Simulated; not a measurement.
# Sn3Rh3Ru3, a composed functional: a self-consistent calculation at fixed positions

Program: an electronic-structure code (development build), plane waves with its own PAW datasets. The cell is a known structure type with other elements put in, at an estimated volume. It was generated, and needn't be a real material.

## Input

Lengths are in Å, energies in eV and positions fractional. Keys for the starting density, mixing and convergence are left out.

```yaml
crystal:
  lattice:
    - [7.14922, 0.0, 0.0]
    - [-3.57461, 6.191407, 0.0]
    - [0.0, 0.0, 3.531998]
  atoms:
    - { symbol: Sn, position: [0.2642, 0.0, 0.5] }
    - { symbol: Sn, position: [0.7358, 0.7358, 0.5] }
    - { symbol: Sn, position: [0.0, 0.2642, 0.5] }
    - { symbol: Rh, position: [0.6667, 0.3333, 0.5] }
    - { symbol: Rh, position: [0.3333, 0.6667, 0.5] }
    - { symbol: Ru, position: [0.59722, 0.0, 0.0] }
    - { symbol: Ru, position: [0.40278, 0.40278, 0.0] }
    - { symbol: Ru, position: [0.0, 0.59722, 0.0] }
    - { symbol: Rh, position: [0.0, 0.0, 0.0] }
kpoints:
  mp_grid: { grid: [3, 3, 5], shift: [0.0, 0.0, 0.0] }
magnetization:
  spin_polarized: false
scf:
  occupations: { method: gaussian, width: 0.1061 }
  lower_state_search: "off"
hamiltonian:
  pseudopotentials: { kind: paw }
  xc: { exchange: r2scan, correlation: pbe }
basis:
  ecutwfc: 500
```

## Result

- Free energy: -55026.5307 eV per cell, -6114.0590 eV per atom (its zero depends on the PAW datasets)
- Energy extrapolated to zero smearing: -55026.4867 eV per cell
- Valence electrons: 141
- k-points at the start of the run: 12
- Spin: not polarised

Electrons near each atom are the smooth valence density's integral over a sphere (radii in Å: Sn 1.40, Rh 1.40, Ru 1.40). The spheres may overlap, only waves up to 11 Å⁻¹ are summed, and the values aren't ionic charges.

| Atom | Electrons |
|---|---|
| Sn 1 | 12.43 |
| Sn 2 | 12.43 |
| Sn 3 | 12.43 |
| Rh 4 | 16.34 |
| Rh 5 | 16.34 |
| Ru 6 | 14.89 |
| Ru 7 | 14.89 |
| Ru 8 | 14.89 |
| Rh 9 | 16.73 |

Long-wave Fourier components of the smooth valence density, as its integral over the cell times exp(-iG·r), in electrons:

| h k l | d, Å | Re | Im |
|---|---|---|---|
| 1 0 0 | 6.191 | 0.86 | 0.00 |
| 0 1 0 | 6.191 | 0.86 | 0.00 |
| 1 -1 0 | 6.191 | 0.84 | 0.00 |
| 1 1 0 | 3.575 | 11.5 | 3.02 |
| 2 -1 0 | 3.575 | 11.5 | -3.02 |
| 1 -2 0 | 3.575 | 11.5 | 3.02 |
| 0 0 1 | 3.532 | -6.72 | 0.00 |
| 2 0 0 | 3.096 | 8.64 | 0.00 |
| 0 2 0 | 3.096 | 8.64 | 0.00 |
| 2 -2 0 | 3.096 | 8.67 | 0.00 |
| 0 1 1 | 3.068 | 8.82 | 0.00 |
| 0 1 -1 | 3.068 | 8.82 | 0.00 |
| 1 0 1 | 3.068 | 8.82 | 0.00 |
| 1 0 -1 | 3.068 | 8.82 | 0.00 |

This state isn't known to be the ground state.
